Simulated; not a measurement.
# InPd2Er, r2SCAN: a self-consistent calculation at fixed positions

Program: an electronic-structure code (development build), plane waves with its own PAW datasets. The cell matches entry 1524286 of the Crystallography Open Database, at 1.015 times its volume per atom.

## Input

Lengths are in Å, energies in eV and positions fractional. Keys for the starting density, mixing and convergence are left out.

```yaml
crystal:
  lattice:
    - [0.0, 3.356442, 3.356442]
    - [3.356442, 0.0, 3.356442]
    - [3.356442, 3.356442, 0.0]
  atoms:
    - { symbol: In, position: [0.0, 0.0, 0.0] }
    - { symbol: Pd, position: [0.25, 0.25, 0.25] }
    - { symbol: Pd, position: [0.75, 0.75, 0.75] }
    - { symbol: Er, position: [0.5, 0.5, 0.5] }
kpoints:
  mp_grid: { grid: [5, 5, 5], shift: [0.0, 0.0, 0.0] }
magnetization:
  spin_polarized: false
scf:
  occupations: { method: fermi_dirac }
  lower_state_search: standard
hamiltonian:
  pseudopotentials: { kind: paw }
  xc: r2scan
basis:
  ecutwfc: 500
```

## Result

- Free energy: -31683.1819 eV per cell, -7920.7955 eV per atom (its zero depends on the PAW datasets)
- Energy extrapolated to zero smearing: -31682.9652 eV per cell
- Valence electrons: 71
- k-points at the start of the run: 63 (the crystal's symmetry wasn't imposed)
- Spin: not polarised

Electrons near each atom are the smooth valence density's integral over a sphere (radii in Å: In 1.40, Pd 1.40, Er 1.40). The spheres may overlap, only waves up to 11 Å⁻¹ are summed, and the values aren't ionic charges.

| Atom | Electrons |
|---|---|
| In 1 | 11.53 |
| Pd 2 | 17.35 |
| Pd 3 | 17.35 |
| Er 4 | 20.06 |

Long-wave Fourier components of the smooth valence density, as its integral over the cell times exp(-iG·r), in electrons:

| h k l | d, Å | Re | Im |
|---|---|---|---|
| 0 1 0 | 3.876 | -7.57 | 0.00 |
| 1 0 0 | 3.876 | -7.57 | 0.00 |
| 0 0 1 | 3.876 | -7.57 | 0.00 |
| 1 1 1 | 3.876 | -7.57 | 0.00 |
| 1 1 0 | 3.356 | -1.56 | 0.00 |
| 0 1 1 | 3.356 | -1.56 | 0.00 |
| 1 0 1 | 3.356 | -1.56 | 0.00 |
| 1 -1 0 | 2.373 | 36.7 | 0.00 |
| 1 2 1 | 2.373 | 36.7 | 0.00 |
| 2 1 1 | 2.373 | 36.7 | 0.00 |
| 0 1 -1 | 2.373 | 36.7 | 0.00 |
| 1 0 -1 | 2.373 | 36.7 | 0.00 |
| 1 1 2 | 2.373 | 36.7 | 0.00 |
| 0 2 1 | 2.024 | -5.57 | 0.00 |

This state isn't known to be the ground state.
